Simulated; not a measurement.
# CoPbO3, PBE0: a self-consistent calculation at fixed positions

Program: an electronic-structure code (development build), plane waves with its own PAW datasets. The cell is a known structure type with other elements put in, at an estimated volume. It was generated, and needn't be a real material.

## Input

Lengths are in Å, energies in eV and positions fractional. Keys for the starting density, mixing and convergence are left out.

```yaml
crystal:
  lattice:
    - [3.702736, 0.0, 0.0]
    - [0.0, 3.702736, 0.0]
    - [0.0, 0.0, 4.5507]
  atoms:
    - { symbol: Co, position: [0.0, 0.0, 0.0], spin: 3.0 }
    - { symbol: Pb, position: [0.5, 0.5, 0.5708] }
    - { symbol: O, position: [0.5, 0.0, 0.8806] }
    - { symbol: O, position: [0.0, 0.5, 0.8806] }
    - { symbol: O, position: [0.0, 0.0, 0.358] }
kpoints:
  mp_grid: { grid: [5, 5, 4], shift: [0, 0, 0] }
magnetization:
  spin_polarized: true
scf:
  occupations: { method: fermi_dirac, width: 0.0187 }
hamiltonian:
  pseudopotentials: { kind: paw }
  xc: pbe0
basis:
  ecutwfc: 420
```

## Result

- Free energy: -18729.5736 eV per cell, -3745.9147 eV per atom (its zero depends on the PAW datasets)
- Energy extrapolated to zero smearing: -18729.5736 eV per cell
- Valence electrons: 49
- k-points at the start of the run: 18
- Spin: collinear
- Total spin moment of the cell: about 5.0 μB

Electrons near each atom are the smooth valence density's integral over a sphere (radii in Å: Co 1.39, Pb 1.40, O 0.95). The spheres may overlap, only waves up to 11 Å⁻¹ are summed, and the values aren't ionic charges. The spin moments are the program's own, from other spheres that don't overlap.

| Atom | Electrons | Spin moment, μB |
|---|---|---|
| Co 1 | 17.91 | 2.96 |
| Pb 2 | 11.95 | 0.04 |
| O 3 | 5.76 | 0.35 |
| O 4 | 5.76 | 0.35 |
| O 5 | 5.69 | 0.69 |

Long-wave Fourier components of the smooth valence density, as the integral over the cell of the density times exp(-iG·r), in electrons:

| h k l | d, Å | Re | Im |
|---|---|---|---|
| 0 0 1 | 4.551 | 9.65 | 7.48 |
| 0 1 0 | 3.703 | 9.38 | 0.00 |
| 1 0 0 | 3.703 | 9.38 | 0.00 |
| 0 1 1 | 2.872 | 15.8 | -6.42 |
| 0 1 -1 | 2.872 | 15.8 | 6.42 |
| 1 0 1 | 2.872 | 15.8 | -6.42 |
| 1 0 -1 | 2.872 | 15.8 | 6.42 |
| 1 1 0 | 2.618 | 13.7 | 0.00 |
| 1 -1 0 | 2.618 | 13.7 | 0.00 |
| 0 0 2 | 2.275 | 13.5 | 6.41 |
| 1 1 1 | 2.269 | -1.84 | -5.41 |
| 1 1 -1 | 2.269 | -1.84 | 5.41 |
| 1 -1 1 | 2.269 | -1.84 | -5.41 |
| 1 -1 -1 | 2.269 | -1.84 | 5.41 |

This state isn't known to be the ground state. A hybrid can settle in a wrong state on a partly filled d or f shell, so these values are doubtful.
